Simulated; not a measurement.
# LaO6Sr2Ru, PBE with spin-orbit coupling: a self-consistent calculation at fixed positions

Program: an electronic-structure code (development build), plane waves with its own PAW datasets. The cell is a known structure type with other elements put in, at an estimated volume. It was generated, and needn't be a real material.

## Input

Lengths are in Å, energies in eV and positions fractional. Keys for the starting density, mixing and convergence are left out.

```yaml
crystal:
  lattice:
    - [2.958919, 3.0094, 4.225824]
    - [2.962057, -2.988768, 4.225824]
    - [5.969655, 0.0, 0.0]
  atoms:
    - { symbol: La, position: [0.5, 0.5, 0.0] }
    - { symbol: O, position: [0.207, 0.749, 0.296] }
    - { symbol: O, position: [0.793, 0.251, 0.704] }
    - { symbol: O, position: [0.803, 0.247, 0.236] }
    - { symbol: O, position: [0.197, 0.753, 0.764] }
    - { symbol: Sr, position: [0.752, 0.74, 0.258] }
    - { symbol: Sr, position: [0.248, 0.26, 0.742] }
    - { symbol: Ru, position: [0.0, 0.0, 0.5] }
    - { symbol: O, position: [0.262, 0.188, 0.278] }
    - { symbol: O, position: [0.738, 0.812, 0.722] }
kpoints:
  mp_grid: { grid: [4, 4, 4], shift: [0.0, 0.5, 0.0] }
magnetization:
  noncollinear: true
  spin_orbit: true
scf:
  occupations: { method: fermi_dirac }
hamiltonian:
  pseudopotentials: { kind: paw_fr }
  xc: pbe
basis:
  ecutwfc: 420
```

## Result

- Free energy: -22637.8873 eV per cell, -2263.7887 eV per atom (its zero depends on the PAW datasets)
- Energy extrapolated to zero smearing: -22637.7760 eV per cell
- Valence electrons: 83
- k-points at the start of the run: 32
- Spin: spinor wavefunctions, with every site's spin moment under 0.01 μB

Electrons near each atom are the smooth valence density's integral over a sphere (radii in Å: La 1.40, O 0.95, Sr 1.40, Ru 1.40). The spheres may overlap, only waves up to 11 Å⁻¹ are summed, and the values aren't ionic charges.

| Atom | Electrons |
|---|---|
| La 1 | 8.53 |
| O 2 | 5.68 |
| O 3 | 5.68 |
| O 4 | 5.67 |
| O 5 | 5.67 |
| Sr 6 | 7.94 |
| Sr 7 | 7.94 |
| Ru 8 | 16.05 |
| O 9 | 5.68 |
| O 10 | 5.68 |

Long-wave Fourier components of the smooth valence density, as its integral over the cell times exp(-iG·r), in electrons:

| h k l | d, Å | Re | Im |
|---|---|---|---|
| 1 0 0 | 4.897 | 11.4 | 0.00 |
| 0 0 1 | 4.889 | -10.3 | 0.00 |
| 0 1 0 | 4.886 | 8.89 | 0.00 |
| 1 1 1 | 4.863 | -9.58 | 0.00 |
| 0 1 1 | 4.232 | -16.3 | 0.00 |
| 1 0 1 | 4.230 | -16.2 | 0.00 |
| 1 1 0 | 4.226 | 15.8 | 0.00 |
| 1 0 -1 | 2.999 | -14.3 | 0.00 |
| 1 -1 0 | 2.999 | 13.5 | 0.00 |
| 0 1 -1 | 2.993 | -14.6 | 0.00 |
| 2 1 1 | 2.986 | -14.7 | 0.00 |
| 1 1 2 | 2.985 | 14.0 | 0.00 |
| 1 2 1 | 2.982 | -14.6 | 0.00 |
| 1 -1 -1 | 2.558 | -1.71 | 0.00 |

A later search on this cell and these settings reached a state 26 meV per atom lower, so the state above isn't the ground state.
